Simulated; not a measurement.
# In4Na4, PBE: a self-consistent calculation at fixed positions

Program: an electronic-structure code (development build), plane waves with its own PAW datasets. The cell is strained, with displaced atoms. It was generated, and needn't be a real material.

## Input

Lengths are in Å, energies in eV and positions fractional. Keys for the starting density, mixing and convergence are left out.

```yaml
crystal:
  lattice:
    - [-3.637875, 0.005149, 3.651598]
    - [3.636095, 0.000892, 3.649819]
    - [-0.004258, 7.328755, 0.006041]
  atoms:
    - { symbol: In, position: [0.967014, 0.978721, 0.980092] }
    - { symbol: In, position: [0.475768, 0.499542, 0.492527] }
    - { symbol: In, position: [0.994296, 0.484976, 0.269502] }
    - { symbol: In, position: [0.485481, 0.019705, 0.773931] }
    - { symbol: Na, position: [0.005967, 0.013798, 0.477151] }
    - { symbol: Na, position: [0.486328, 0.500739, 0.025106] }
    - { symbol: Na, position: [0.994959, 0.507, 0.748531] }
    - { symbol: Na, position: [0.502951, 0.022269, 0.264474] }
kpoints:
  mp_grid: { grid: [4, 4, 3], shift: [0.0, 0.5, 0.0] }
magnetization:
  spin_polarized: false
scf:
  occupations: { method: fermi_dirac }
  lower_state_search: "off"
hamiltonian:
  pseudopotentials: { kind: paw }
  xc: pbe
basis:
  ecutwfc: 420
```

## Result

- Free energy: -28337.8582 eV per cell, -3542.2323 eV per atom (its zero depends on the PAW datasets)
- Energy extrapolated to zero smearing: -28337.8194 eV per cell
- Valence electrons: 88
- k-points at the start of the run: 24
- Spin: not polarised

Electrons near each atom are the smooth valence density's integral over a sphere (radii in Å: In 1.40, Na 1.40). The spheres may overlap, only waves up to 11 Å⁻¹ are summed, and the values aren't ionic charges.

| Atom | Electrons |
|---|---|
| In 1 | 11.45 |
| In 2 | 11.46 |
| In 3 | 11.47 |
| In 4 | 11.44 |
| Na 5 | 8.33 |
| Na 6 | 8.32 |
| Na 7 | 8.32 |
| Na 8 | 8.33 |

Long-wave Fourier components of the smooth valence density, as its integral over the cell times exp(-iG·r), in electrons:

| h k l | d, Å | Re | Im |
|---|---|---|---|
| 0 0 1 | 7.329 | -0.61 | -1.61 |
| 1 0 0 | 5.154 | -0.04 | -0.59 |
| 0 1 0 | 5.152 | -0.24 | -2.32 |
| 1 0 1 | 4.220 | 2.89 | 0.39 |
| 0 1 1 | 4.215 | 5.04 | 7.94 |
| 0 1 -1 | 4.214 | 7.75 | -3.93 |
| 1 0 -1 | 4.212 | 1.53 | 5.38 |
| 0 0 2 | 3.664 | -0.18 | 8.73 |
| 1 1 0 | 3.651 | -0.52 | 4.35 |
| 1 -1 0 | 3.637 | 0.13 | 0.18 |
| 1 1 1 | 3.270 | -0.59 | 1.29 |
| 1 1 -1 | 3.266 | 0.68 | 4.54 |
| 1 -1 1 | 3.259 | 2.48 | -1.86 |
| 1 -1 -1 | 3.256 | -1.54 | 0.71 |

This state isn't known to be the ground state.
